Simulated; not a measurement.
# SrCu2Sb2, a composed functional: a self-consistent calculation at fixed positions

Program: an electronic-structure code (development build), plane waves with its own PAW datasets. The cell is a known structure type with other elements put in, at an estimated volume. It was generated, and needn't be a real material.

## Input

Lengths are in Å, energies in eV and positions fractional. Keys for the starting density, mixing and convergence are left out.

```yaml
crystal:
  lattice:
    - [2.2195, 3.844283, 0.0]
    - [-2.2195, 3.844283, 0.0]
    - [0.0, 0.0, 7.37351]
  atoms:
    - { symbol: Sr, position: [0.0, 0.0, 0.0] }
    - { symbol: Cu, position: [0.3333, 0.3334, 0.6308], spin: 1.0 }
    - { symbol: Cu, position: [0.6667, 0.6666, 0.3692], spin: 1.0 }
    - { symbol: Sb, position: [0.3333, 0.3334, 0.2508] }
    - { symbol: Sb, position: [0.6667, 0.6666, 0.7492] }
kpoints:
  mp_grid: { grid: [5, 5, 3], shift: [0, 0, 0] }
magnetization:
  spin_polarized: true
scf:
  occupations: { method: gaussian, width: 0.151 }
hamiltonian:
  pseudopotentials: { kind: paw }
  xc: { exchange: pbesol, correlation: pbesol, exx: { coeff: 0.441 } }
basis:
  ecutwfc: 420
```

## Result

- Free energy: -29639.2677 eV per cell, -5927.8535 eV per atom (its zero depends on the PAW datasets)
- Energy extrapolated to zero smearing: -29639.2676 eV per cell
- Valence electrons: 78
- k-points at the start of the run: 24
- Spin: collinear, with every site's spin moment under 0.01 μB

Electrons near each atom are the smooth valence density's integral over a sphere (radii in Å: Sr 1.40, Cu 1.40, Sb 1.40). The spheres may overlap, only waves up to 11 Å⁻¹ are summed, and the values aren't ionic charges.

| Atom | Electrons |
|---|---|
| Sr 1 | 8.14 |
| Cu 2 | 18.37 |
| Cu 3 | 18.37 |
| Sb 4 | 13.14 |
| Sb 5 | 13.14 |

Long-wave Fourier components of the smooth valence density, as its integral over the cell times exp(-iG·r), in electrons:

| h k l | d, Å | Re | Im |
|---|---|---|---|
| 0 0 1 | 7.373 | -16.3 | 0.00 |
| 0 1 0 | 3.844 | -20.7 | 0.00 |
| 1 0 0 | 3.844 | -20.7 | 0.00 |
| 1 1 0 | 3.844 | -20.7 | 0.00 |
| 0 0 2 | 3.687 | -17.3 | 0.00 |
| 0 1 1 | 3.409 | 18.4 | 0.00 |
| 0 1 -1 | 3.409 | 13.1 | 0.00 |
| 1 0 1 | 3.409 | 18.3 | 0.00 |
| 1 0 -1 | 3.409 | 13.1 | 0.00 |
| 1 1 1 | 3.409 | 13.1 | 0.00 |
| 1 1 -1 | 3.409 | 18.3 | 0.00 |
| 0 1 2 | 2.661 | -10.8 | 0.00 |
| 0 1 -2 | 2.661 | 36.7 | 0.00 |
| 1 0 2 | 2.661 | -10.8 | 0.00 |

This state isn't known to be the ground state.
